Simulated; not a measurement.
# Ni2Na4O4, PBE +U: a self-consistent calculation at fixed positions

Program: an electronic-structure code (development build), plane waves with its own PAW datasets. The cell is strained, with displaced atoms. It was generated, and needn't be a real material.

## Input

Lengths are in Å, energies in eV and positions fractional. Keys for the starting density, mixing and convergence are left out.

```yaml
crystal:
  lattice:
    - [2.833766, 0.012563, 0.004067]
    - [1.394296, -5.049425, 0.014112]
    - [-0.011941, 0.019725, -8.298042]
  atoms:
    - { symbol: Ni, position: [0.185287, 0.6868, 0.014306], spin: 2.0 }
    - { symbol: Ni, position: [0.917789, 0.246916, 0.518372], spin: 2.0 }
    - { symbol: Na, position: [0.471833, 0.208444, 0.159304] }
    - { symbol: Na, position: [0.656697, 0.776158, 0.64481] }
    - { symbol: Na, position: [0.12738, 0.745888, 0.329146] }
    - { symbol: Na, position: [0.856048, 0.317627, 0.822528] }
    - { symbol: O, position: [0.486922, 0.033526, 0.397909] }
    - { symbol: O, position: [0.525426, 0.942002, 0.9152] }
    - { symbol: O, position: [0.340404, 0.404009, 0.608572] }
    - { symbol: O, position: [0.766256, 0.537746, 0.107981] }
kpoints:
  mp_grid: { grid: [7, 4, 2], shift: [0.5, 0.0, 0.5] }
magnetization:
  spin_polarized: true
scf:
  occupations: { method: fermi_dirac }
hamiltonian:
  pseudopotentials: { kind: paw }
  xc: pbe
  hubbard:
    projectors: all-electron-ortho-atomic
    sites: [{ species: Ni, l: d, u: 7.16, j: 0.44 }]
basis:
  ecutwfc: 420
```

## Result

- Free energy: -19890.3765 eV per cell, -1989.0376 eV per atom (its zero depends on the PAW datasets)
- Energy extrapolated to zero smearing: -19890.3765 eV per cell
- Valence electrons: 96
- k-points at the start of the run: 28
- Spin: collinear
- Total spin moment of the cell: about 0.0 μB

Electrons near each atom are the smooth valence density's integral over a sphere (radii in Å: Ni 1.38, Na 1.40, O 0.95). The spheres may overlap, only waves up to 11 Å⁻¹ are summed, and the values aren't ionic charges. The spin moments are the program's own, from other spheres that don't overlap.

| Atom | Electrons | Spin moment, μB |
|---|---|---|
| Ni 1 | 18.46 | 0.00 |
| Ni 2 | 18.50 | 0.00 |
| Na 3 | 8.63 | 0.00 |
| Na 4 | 8.42 | 0.00 |
| Na 5 | 8.66 | 0.00 |
| Na 6 | 8.50 | 0.00 |
| O 7 | 5.68 | 0.00 |
| O 8 | 5.57 | -0.01 |
| O 9 | 5.79 | 0.00 |
| O 10 | 5.79 | 0.01 |

Long-wave Fourier components of the smooth valence density, as its integral over the cell times exp(-iG·r), in electrons:

| h k l | d, Å | Re | Im |
|---|---|---|---|
| 0 0 1 | 8.298 | -0.47 | -0.36 |
| 0 1 0 | 5.056 | -5.24 | -1.44 |
| 0 1 -1 | 4.327 | -12.6 | 23.0 |
| 0 1 1 | 4.308 | -2.84 | 17.4 |
| 0 0 2 | 4.149 | 22.5 | -8.62 |
| 0 1 -2 | 3.215 | 0.74 | -12.1 |
| 0 1 2 | 3.200 | -5.78 | 13.0 |
| 0 0 3 | 2.766 | 1.34 | 2.04 |
| 1 0 0 | 2.735 | 4.64 | 0.12 |
| 1 1 0 | 2.722 | 4.51 | 0.19 |
| 1 0 -1 | 2.599 | 5.25 | -12.3 |
| 1 0 1 | 2.596 | -16.6 | -8.90 |
| 1 1 -1 | 2.590 | -11.0 | 15.0 |
| 1 1 1 | 2.583 | 15.9 | 10.2 |

This state isn't known to be the ground state.
